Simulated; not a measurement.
# CdNi3N, PBE: a self-consistent calculation at fixed positions

Program: an electronic-structure code (development build), plane waves with its own PAW datasets. The cell is strained, with displaced atoms. It was generated, and needn't be a real material.

## Input

Lengths are in Å, energies in eV and positions fractional. Keys for the starting density, mixing and convergence are left out.

```yaml
crystal:
  lattice:
    - [3.962416, -0.062933, 0.037785]
    - [-0.062933, 3.942489, -0.020987]
    - [0.037785, -0.020987, 3.932054]
  atoms:
    - { symbol: Cd, position: [0.030162, 0.967068, 0.037766] }
    - { symbol: Ni, position: [0.000867, 0.507421, 0.484093] }
    - { symbol: Ni, position: [0.471972, 0.996546, 0.537242] }
    - { symbol: Ni, position: [0.543728, 0.514536, 0.98348] }
    - { symbol: "N", position: [0.443825, 0.479196, 0.450119] }
kpoints:
  mp_grid: { grid: [5, 5, 5], shift: [0.5, 0.0, 0.0] }
magnetization:
  spin_polarized: false
scf:
  occupations: { method: fermi_dirac }
  lower_state_search: "off"
hamiltonian:
  pseudopotentials: { kind: paw }
  xc: pbe
basis:
  ecutwfc: 420
```

## Result

- Free energy: -26157.1031 eV per cell, -5231.4206 eV per atom (its zero depends on the PAW datasets)
- Energy extrapolated to zero smearing: -26157.0388 eV per cell
- Valence electrons: 79
- k-points at the start of the run: 63
- Spin: not polarised

Electrons near each atom are the smooth valence density's integral over a sphere (radii in Å: Cd 1.40, Ni 1.38, N 1.02). The spheres may overlap, only waves up to 11 Å⁻¹ are summed, and the values aren't ionic charges.

| Atom | Electrons |
|---|---|
| Cd 1 | 18.91 |
| Ni 2 | 18.03 |
| Ni 3 | 17.79 |
| Ni 4 | 17.86 |
| N 5 | 4.99 |

Long-wave Fourier components of the smooth valence density, as its integral over the cell times exp(-iG·r), in electrons:

| h k l | d, Å | Re | Im |
|---|---|---|---|
| 1 0 0 | 3.960 | -2.62 | -2.94 |
| 0 1 0 | 3.941 | -3.61 | 5.14 |
| 0 0 1 | 3.931 | -3.23 | -1.30 |
| 1 -1 0 | 2.839 | 1.67 | -9.31 |
| 1 0 1 | 2.817 | 1.17 | -3.08 |
| 0 1 -1 | 2.797 | 1.95 | 2.22 |
| 0 1 1 | 2.769 | 2.63 | 4.30 |
| 1 0 -1 | 2.764 | 2.55 | 12.2 |
| 1 1 0 | 2.750 | 1.68 | -4.86 |
| 1 -1 1 | 2.325 | 41.6 | -8.00 |
| 1 -1 -1 | 2.279 | 41.4 | -1.03 |
| 1 1 1 | 2.260 | 42.7 | -6.98 |
| 1 1 -1 | 2.247 | 39.7 | 0.08 |
| 2 0 0 | 1.980 | 39.0 | -4.05 |

This state isn't known to be the ground state.
